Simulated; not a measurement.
# Mn2C2O6, PBE: a self-consistent calculation at fixed positions

Program: an electronic-structure code (development build), plane waves with its own PAW datasets. The cell is a slab in vacuum. It was generated, and needn't be a real material.

## Input

Lengths are in Å, energies in eV and positions fractional. Keys for the starting density, mixing and convergence are left out.

```yaml
crystal:
  lattice:
    - [4.926458, 0.0, 0.0]
    - [-2.468812, 4.168575, 0.0]
    - [0.0, 0.0, 16.347826]
  atoms:
    - { symbol: Mn, position: [0.884925, 0.114155, 0.119917] }
    - { symbol: Mn, position: [0.251071, 0.8, 0.292335] }
    - { symbol: C, position: [0.248493, 0.785071, 0.046074] }
    - { symbol: C, position: [0.578249, 0.45136, 0.211671] }
    - { symbol: O, position: [0.499059, 0.82317, 0.037201] }
    - { symbol: O, position: [0.206476, 0.078285, 0.04676] }
    - { symbol: O, position: [0.924908, 0.508301, 0.032708] }
    - { symbol: O, position: [0.266442, 0.428141, 0.208884] }
    - { symbol: O, position: [0.560491, 0.173709, 0.208206] }
    - { symbol: O, position: [0.819144, 0.714049, 0.205664] }
kpoints:
  mp_grid: { grid: [4, 4, 1], shift: [0.5, 0.0, 0.0] }
magnetization:
  spin_polarized: false
scf:
  occupations: { method: fermi_dirac }
  lower_state_search: "off"
hamiltonian:
  pseudopotentials: { kind: paw }
  xc: pbe
basis:
  ecutwfc: 420
```

## Result

- Free energy: -11691.3395 eV per cell, -1169.1340 eV per atom (its zero depends on the PAW datasets)
- Energy extrapolated to zero smearing: -11690.9892 eV per cell
- Valence electrons: 74
- k-points at the start of the run: 8
- Spin: not polarised

Electrons near each atom are the smooth valence density's integral over a sphere (radii in Å: Mn 1.40, C 1.06, O 0.95). The spheres may overlap, only waves up to 11 Å⁻¹ are summed, and the values aren't ionic charges.

| Atom | Electrons |
|---|---|
| Mn 1 | 14.02 |
| Mn 2 | 13.84 |
| C 3 | 5.26 |
| C 4 | 5.56 |
| O 5 | 6.05 |
| O 6 | 5.56 |
| O 7 | 5.56 |
| O 8 | 5.66 |
| O 9 | 5.88 |
| O 10 | 5.98 |

Long-wave Fourier components of the smooth valence density, as the integral over the cell of the density times exp(-iG·r), in electrons:

| h k l | d, Å | Re | Im |
|---|---|---|---|
| 0 0 1 | 16.348 | 33.7 | -50.6 |
| 0 0 2 | 8.174 | -11.0 | -27.4 |
| 0 0 3 | 5.449 | 1.38 | -0.28 |
| 1 -1 0 | 4.244 | -11.0 | 1.88 |
| 1 0 0 | 4.239 | 4.31 | -6.79 |
| 0 1 0 | 4.169 | 8.98 | 5.98 |
| 1 -1 1 | 4.108 | -0.17 | 12.8 |
| 1 -1 -1 | 4.108 | -0.23 | -0.30 |
| 1 0 1 | 4.103 | 0.72 | 3.75 |
| 1 0 -1 | 4.103 | 11.5 | 5.55 |
| 0 0 4 | 4.087 | 12.7 | -11.4 |
| 0 1 1 | 4.039 | 10.3 | -9.39 |
| 0 1 -1 | 4.039 | 1.77 | 0.48 |
| 1 -1 2 | 3.766 | 10.6 | -2.01 |

This state isn't known to be the ground state. Spin polarisation was switched off, and a magnetic state may lie much lower.
